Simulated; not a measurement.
# In5AgIr8, PBE: a self-consistent calculation at fixed positions

Program: an electronic-structure code (development build), plane waves with its own PAW datasets. The cell is a known structure type with other elements put in, at an estimated volume. It was generated, and needn't be a real material.

## Input

Lengths are in Å, energies in eV and positions fractional. Keys for the starting density, mixing and convergence are left out.

```yaml
crystal:
  lattice:
    - [5.282518, 0.0, 0.0]
    - [0.0, 5.282518, 0.0]
    - [0.0, 0.0, 10.597406]
  atoms:
    - { symbol: In, position: [0.0, 0.5, 0.25013] }
    - { symbol: In, position: [0.5, 0.0, 0.74987] }
    - { symbol: In, position: [0.0, 0.5, 0.74987] }
    - { symbol: In, position: [0.5, 0.0, 0.25013] }
    - { symbol: Ag, position: [0.0, 0.0, 0.5] }
    - { symbol: In, position: [0.5, 0.5, 0.0] }
    - { symbol: Ir, position: [0.22834, 0.22834, 0.11225] }
    - { symbol: Ir, position: [0.22834, 0.77166, 0.88775] }
    - { symbol: Ir, position: [0.77166, 0.77166, 0.11225] }
    - { symbol: Ir, position: [0.77166, 0.22834, 0.88775] }
    - { symbol: Ir, position: [0.72177, 0.72177, 0.61414] }
    - { symbol: Ir, position: [0.72177, 0.27823, 0.38586] }
    - { symbol: Ir, position: [0.27823, 0.27823, 0.61414] }
    - { symbol: Ir, position: [0.27823, 0.72177, 0.38586] }
kpoints:
  mp_grid: { grid: [4, 4, 2], shift: [0.5, 0.5, 0.0] }
magnetization:
  spin_polarized: false
scf:
  occupations: { method: fermi_dirac }
  lower_state_search: "off"
hamiltonian:
  pseudopotentials: { kind: paw }
  xc: pbe
basis:
  ecutwfc: 420
```

## Result

- Free energy: -131034.0062 eV per cell, -9359.5719 eV per atom (its zero depends on the PAW datasets)
- Energy extrapolated to zero smearing: -131033.7212 eV per cell
- Valence electrons: 220
- k-points at the start of the run: 6
- Spin: not polarised

Electrons near each atom are the smooth valence density's integral over a sphere (radii in Å: In 1.40, Ag 1.40, Ir 1.40). The spheres may overlap, only waves up to 11 Å⁻¹ are summed, and the values aren't ionic charges.

| Atom | Electrons |
|---|---|
| In 1 | 12.31 |
| In 2 | 12.31 |
| In 3 | 12.31 |
| In 4 | 12.31 |
| Ag 5 | 18.58 |
| In 6 | 12.38 |
| Ir 7 | 16.10 |
| Ir 8 | 16.10 |
| Ir 9 | 16.10 |
| Ir 10 | 16.10 |
| Ir 11 | 16.02 |
| Ir 12 | 16.02 |
| Ir 13 | 16.02 |
| Ir 14 | 16.02 |

Long-wave Fourier components of the smooth valence density, as its integral over the cell times exp(-iG·r), in electrons:

| h k l | d, Å | Re | Im |
|---|---|---|---|
| 0 0 1 | 10.597 | -5.47 | 0.00 |
| 0 0 2 | 5.299 | 1.12 | 0.00 |
| 0 1 0 | 5.282 | 3.44 | 0.00 |
| 1 0 0 | 5.282 | 3.44 | 0.00 |
| 0 1 1 | 4.728 | -13.2 | 0.00 |
| 0 1 -1 | 4.728 | -13.2 | 0.00 |
| 1 0 1 | 4.728 | -13.2 | 0.00 |
| 1 0 -1 | 4.728 | -13.2 | 0.00 |
| 0 1 2 | 3.741 | 5.25 | 0.00 |
| 0 1 -2 | 3.741 | 5.25 | 0.00 |
| 1 0 2 | 3.741 | 5.25 | 0.00 |
| 1 0 -2 | 3.741 | 5.25 | 0.00 |
| 1 1 0 | 3.735 | -10.2 | 0.00 |
| 1 -1 0 | 3.735 | -10.2 | 0.00 |

This state isn't known to be the ground state.
